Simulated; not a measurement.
# Rh8As8, r2SCAN: a self-consistent calculation at fixed positions

Program: an electronic-structure code (development build), plane waves with its own PAW datasets. The cell is strained, with displaced atoms. It was generated, and needn't be a real material.

## Input

Lengths are in Å, energies in eV and positions fractional. Keys for the starting density, mixing and convergence are left out.

```yaml
crystal:
  lattice:
    - [5.582491, -0.020774, 0.000456]
    - [-0.026467, 7.109445, 0.00845]
    - [0.000487, 0.007081, 5.966878]
  atoms:
    - { symbol: Rh, position: [0.049733, 0.123253, 0.210088] }
    - { symbol: Rh, position: [0.051142, 0.628263, 0.202665] }
    - { symbol: Rh, position: [0.450921, 0.373433, 0.71694] }
    - { symbol: Rh, position: [0.449768, 0.875262, 0.712222] }
    - { symbol: Rh, position: [0.553548, 0.124585, 0.293] }
    - { symbol: Rh, position: [0.546656, 0.631289, 0.283184] }
    - { symbol: Rh, position: [0.950682, 0.366842, 0.777818] }
    - { symbol: Rh, position: [0.94531, 0.873208, 0.787695] }
    - { symbol: As, position: [0.211817, 0.127293, 0.579155] }
    - { symbol: As, position: [0.2031, 0.622163, 0.57691] }
    - { symbol: As, position: [0.290713, 0.370868, 0.075159] }
    - { symbol: As, position: [0.295257, 0.878201, 0.078146] }
    - { symbol: As, position: [0.7151, 0.123367, 0.916202] }
    - { symbol: As, position: [0.707544, 0.628048, 0.920471] }
    - { symbol: As, position: [0.794183, 0.373237, 0.418113] }
    - { symbol: As, position: [0.793152, 0.874301, 0.417475] }
kpoints:
  mp_grid: { grid: [3, 3, 3], shift: [0.5, 0.5, 0.5] }
magnetization:
  spin_polarized: false
scf:
  occupations: { method: fermi_dirac }
  lower_state_search: "off"
hamiltonian:
  pseudopotentials: { kind: paw }
  xc: r2scan
basis:
  ecutwfc: 500
```

## Result

- Free energy: -90244.6842 eV per cell, -5640.2928 eV per atom (its zero depends on the PAW datasets)
- Energy extrapolated to zero smearing: -90244.5314 eV per cell
- Valence electrons: 256
- k-points at the start of the run: 14
- Spin: not polarised

Electrons near each atom are the smooth valence density's integral over a sphere (radii in Å: Rh 1.40, As 1.40). The spheres may overlap, only waves up to 11 Å⁻¹ are summed, and the values aren't ionic charges.

| Atom | Electrons |
|---|---|
| Rh 1 | 16.72 |
| Rh 2 | 16.68 |
| Rh 3 | 16.72 |
| Rh 4 | 16.69 |
| Rh 5 | 16.70 |
| Rh 6 | 16.69 |
| Rh 7 | 16.74 |
| Rh 8 | 16.73 |
| As 9 | 14.60 |
| As 10 | 14.51 |
| As 11 | 14.58 |
| As 12 | 14.62 |
| As 13 | 14.62 |
| As 14 | 14.59 |
| As 15 | 14.58 |
| As 16 | 14.61 |

Long-wave Fourier components of the smooth valence density, as the integral over the cell of the density times exp(-iG·r), in electrons:

| h k l | d, Å | Re | Im |
|---|---|---|---|
| 0 1 0 | 7.109 | 1.89 | -0.29 |
| 0 0 1 | 5.967 | 0.67 | 0.73 |
| 1 0 0 | 5.582 | 0.56 | 0.48 |
| 0 1 1 | 4.576 | 1.64 | 1.02 |
| 0 1 -1 | 4.565 | -1.67 | 1.91 |
| 1 -1 0 | 4.407 | 0.32 | 1.93 |
| 1 1 0 | 4.375 | -0.98 | 0.21 |
| 1 0 1 | 4.077 | 1.31 | -0.45 |
| 1 0 -1 | 4.076 | 1.73 | -0.63 |
| 0 2 0 | 3.555 | -3.46 | -0.03 |
| 1 -1 -1 | 3.547 | 2.53 | -0.45 |
| 1 -1 1 | 3.542 | 2.09 | 0.51 |
| 1 1 1 | 3.531 | 0.16 | -0.67 |
| 1 1 -1 | 3.525 | 1.34 | 0.48 |

This state isn't known to be the ground state.
